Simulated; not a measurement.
# Zr4Na4Ta4, PBE with spin-orbit coupling: a self-consistent calculation at fixed positions

Program: an electronic-structure code (development build), plane waves with its own PAW datasets. The cell is a known structure type with other elements put in, at an estimated volume. It was generated, and needn't be a real material.

## Input

Lengths are in Å, energies in eV and positions fractional. Keys for the starting density, mixing and convergence are left out.

```yaml
crystal:
  lattice:
    - [7.356942, 0.0, 0.0]
    - [0.0, 4.395155, 0.0]
    - [0.0, 0.0, 7.989981]
  atoms:
    - { symbol: Zr, position: [0.2486, 0.25, 0.8934] }
    - { symbol: Zr, position: [0.2514, 0.75, 0.3934] }
    - { symbol: Zr, position: [0.7486, 0.25, 0.6066] }
    - { symbol: Zr, position: [0.7514, 0.75, 0.1066] }
    - { symbol: Na, position: [0.0134, 0.25, 0.1947] }
    - { symbol: Na, position: [0.4866, 0.75, 0.6947] }
    - { symbol: Na, position: [0.5134, 0.25, 0.3053] }
    - { symbol: Na, position: [0.9866, 0.75, 0.8053] }
    - { symbol: Ta, position: [0.1567, 0.25, 0.5751] }
    - { symbol: Ta, position: [0.3433, 0.75, 0.0751] }
    - { symbol: Ta, position: [0.6567, 0.25, 0.9249] }
    - { symbol: Ta, position: [0.8433, 0.75, 0.4249] }
kpoints:
  mp_grid: { grid: [3, 4, 3], shift: [0.0, 0.0, 0.5] }
magnetization:
  noncollinear: true
  spin_orbit: true
scf:
  occupations: { method: fermi_dirac }
hamiltonian:
  pseudopotentials: { kind: paw_fr }
  xc: pbe
basis:
  ecutwfc: 420
```

## Result

- Free energy: -62488.9194 eV per cell, -5207.4099 eV per atom (its zero depends on the PAW datasets)
- Energy extrapolated to zero smearing: -62488.6659 eV per cell
- Valence electrons: 136
- k-points at the start of the run: 12
- Spin: spinor wavefunctions, with every site's spin moment under 0.01 μB

Electrons near each atom are the smooth valence density's integral over a sphere (radii in Å: Zr 1.40, Na 1.40, Ta 1.40). The spheres may overlap, only waves up to 11 Å⁻¹ are summed, and the values aren't ionic charges.

| Atom | Electrons |
|---|---|
| Zr 1 | 10.33 |
| Zr 2 | 10.33 |
| Zr 3 | 10.33 |
| Zr 4 | 10.33 |
| Na 5 | 8.54 |
| Na 6 | 8.54 |
| Na 7 | 8.54 |
| Na 8 | 8.54 |
| Ta 9 | 11.25 |
| Ta 10 | 11.25 |
| Ta 11 | 11.25 |
| Ta 12 | 11.25 |

Long-wave Fourier components of the smooth valence density, as its integral over the cell times exp(-iG·r), in electrons:

| h k l | d, Å | Re | Im |
|---|---|---|---|
| 1 0 1 | 5.412 | -9.40 | 0.00 |
| 1 0 -1 | 5.412 | -9.40 | 0.00 |
| 0 0 2 | 3.995 | 4.69 | 0.00 |
| 0 1 1 | 3.851 | 6.61 | 0.00 |
| 0 1 -1 | 3.851 | -6.61 | 0.00 |
| 2 0 0 | 3.679 | -13.4 | 0.00 |
| 1 0 2 | 3.511 | 4.83 | 0.00 |
| 1 0 -2 | 3.511 | -4.83 | 0.00 |
| 1 1 1 | 3.412 | 0.23 | 0.00 |
| 1 1 -1 | 3.412 | 0.23 | 0.00 |
| 1 -1 1 | 3.412 | -0.23 | 0.00 |
| 1 -1 -1 | 3.412 | -0.23 | 0.00 |
| 2 0 1 | 3.341 | 8.15 | 0.00 |
| 2 0 -1 | 3.341 | -8.15 | 0.00 |

This state isn't known to be the ground state.
